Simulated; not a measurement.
# YC2H6, r2SCAN: a self-consistent calculation at fixed positions

Program: an electronic-structure code (development build), plane waves with its own PAW datasets. The system is an isolated atom, molecule or cluster in a periodic box.

## Input

Lengths are in Å, energies in eV and positions fractional. Keys for the starting density, mixing and convergence are left out.

```yaml
crystal:
  lattice:
    - [14.804039, 0.0, 0.0]
    - [0.0, 14.804039, 0.0]
    - [0.0, 0.0, 14.804039]
  atoms:
    - { symbol: "Y", position: [0.5, 0.5, 0.5] }
    - { symbol: C, position: [0.65010252, 0.5, 0.604130699] }
    - { symbol: H, position: [0.630449116, 0.5, 0.675087784] }
    - { symbol: H, position: [0.689874995, 0.439807812, 0.589426454] }
    - { symbol: H, position: [0.689874995, 0.560192188, 0.589426454] }
    - { symbol: C, position: [0.34989748, 0.5, 0.604130699] }
    - { symbol: H, position: [0.369550884, 0.5, 0.675087784] }
    - { symbol: H, position: [0.310125005, 0.560192188, 0.589426454] }
    - { symbol: H, position: [0.310125005, 0.439807812, 0.589426454] }
kpoints:
  mp_grid: { grid: [1, 1, 1], shift: [0.0, 0.0, 0.0] }
magnetization:
  spin_polarized: false
scf:
  occupations: { method: methfessel_paxton, width: 0.0323 }
  lower_state_search: "off"
hamiltonian:
  pseudopotentials: { kind: paw }
  xc: r2scan
basis:
  ecutwfc: 500
```

## Result

- Free energy: -4456.2814 eV per cell, -495.1424 eV per atom (its zero depends on the PAW datasets)
- Energy extrapolated to zero smearing: -4456.2791 eV per cell
- Valence electrons: 25
- k-points at the start of the run: 1
- Spin: not polarised

Electrons near each atom are the smooth valence density's integral over a sphere (radii in Å: Y 1.40, C 1.06, H 0.66). The spheres may overlap, only waves up to 11 Å⁻¹ are summed, and the values aren't ionic charges.

| Atom | Electrons |
|---|---|
| Y 1 | 8.62 |
| C 2 | 4.32 |
| H 3 | 0.87 |
| H 4 | 0.87 |
| H 5 | 0.87 |
| C 6 | 4.32 |
| H 7 | 0.87 |
| H 8 | 0.87 |
| H 9 | 0.87 |

Long-wave Fourier components of the smooth valence density, as its integral over the cell times exp(-iG·r), in electrons:

| h k l | d, Å | Re | Im |
|---|---|---|---|
| 0 0 1 | 14.804 | -20.9 | 8.86 |
| 0 1 0 | 14.804 | -24.0 | 0.00 |
| 1 0 0 | 14.804 | -17.8 | 0.00 |
| 0 1 1 | 10.468 | 20.1 | -8.55 |
| 0 1 -1 | 10.468 | 20.1 | 8.55 |
| 1 0 1 | 10.468 | 15.4 | -4.80 |
| 1 0 -1 | 10.468 | 15.4 | 4.80 |
| 1 1 0 | 10.468 | 17.1 | 0.00 |
| 1 -1 0 | 10.468 | 17.1 | 0.00 |
| 1 1 1 | 8.547 | -14.8 | 4.67 |
| 1 1 -1 | 8.547 | -14.8 | -4.67 |
| 1 -1 1 | 8.547 | -14.8 | 4.67 |
| 1 -1 -1 | 8.547 | -14.8 | -4.67 |
| 0 0 2 | 7.402 | 11.6 | -12.4 |

This state isn't known to be the ground state.
